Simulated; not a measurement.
# Ag2S6Ta2, r2SCAN: a self-consistent calculation at fixed positions

Program: an electronic-structure code (development build), plane waves with its own PAW datasets. The cell is strained, with displaced atoms. It was generated, and needn't be a real material.

## Input

Lengths are in Å, energies in eV and positions fractional. Keys for the starting density, mixing and convergence are left out.

```yaml
crystal:
  lattice:
    - [3.392034, 0.00465, -0.003565]
    - [1.686333, -7.075947, -0.003666]
    - [0.008184, -0.002076, -7.808833]
  atoms:
    - { symbol: Ag, position: [0.004669, 0.01211, 0.743651] }
    - { symbol: Ag, position: [0.985739, 0.993854, 0.245725] }
    - { symbol: S, position: [0.880368, 0.214447, 0.015458] }
    - { symbol: S, position: [0.112017, 0.794441, 0.514085] }
    - { symbol: S, position: [0.678179, 0.647511, 0.836726] }
    - { symbol: S, position: [0.32297, 0.352511, 0.333154] }
    - { symbol: Ta, position: [0.250212, 0.483271, 0.01459] }
    - { symbol: Ta, position: [0.726372, 0.532247, 0.505461] }
    - { symbol: S, position: [0.662426, 0.661537, 0.189679] }
    - { symbol: S, position: [0.338586, 0.334568, 0.687568] }
kpoints:
  mp_grid: { grid: [5, 3, 3], shift: [0.0, 0.5, 0.5] }
magnetization:
  spin_polarized: false
scf:
  occupations: { method: cold, width: 0.0581 }
  lower_state_search: "off"
hamiltonian:
  pseudopotentials: { kind: paw }
  xc: r2scan
basis:
  ecutwfc: 500
```

## Result

- Free energy: -40539.1894 eV per cell, -4053.9189 eV per atom (its zero depends on the PAW datasets)
- Energy extrapolated to zero smearing: -40539.1894 eV per cell
- Valence electrons: 100
- k-points at the start of the run: 23
- Spin: not polarised

Electrons near each atom are the smooth valence density's integral over a sphere (radii in Å: Ag 1.40, S 1.32, Ta 1.40). The spheres may overlap, only waves up to 11 Å⁻¹ are summed, and the values aren't ionic charges.

| Atom | Electrons |
|---|---|
| Ag 1 | 18.02 |
| Ag 2 | 18.02 |
| S 3 | 5.50 |
| S 4 | 5.54 |
| S 5 | 5.47 |
| S 6 | 5.46 |
| Ta 7 | 11.17 |
| Ta 8 | 11.12 |
| S 9 | 5.48 |
| S 10 | 5.37 |

Long-wave Fourier components of the smooth valence density, as its integral over the cell times exp(-iG·r), in electrons:

| h k l | d, Å | Re | Im |
|---|---|---|---|
| 0 0 1 | 7.809 | -0.23 | -0.79 |
| 0 1 0 | 7.078 | 3.81 | 0.27 |
| 0 1 1 | 5.246 | 1.20 | -4.49 |
| 0 1 -1 | 5.243 | -2.47 | -5.83 |
| 0 0 2 | 3.904 | -14.5 | -4.08 |
| 0 2 0 | 3.539 | 31.6 | -2.21 |
| 0 1 2 | 3.420 | -36.4 | -0.09 |
| 0 1 -2 | 3.418 | -35.8 | 2.63 |
| 1 0 0 | 3.301 | 24.5 | 0.86 |
| 1 1 0 | 3.297 | 25.1 | 0.23 |
| 0 2 1 | 3.224 | 3.13 | -3.87 |
| 0 2 -1 | 3.223 | -2.90 | -2.66 |
| 1 0 1 | 3.042 | 1.81 | -5.22 |
| 1 1 1 | 3.039 | 2.68 | 5.97 |

This state isn't known to be the ground state.
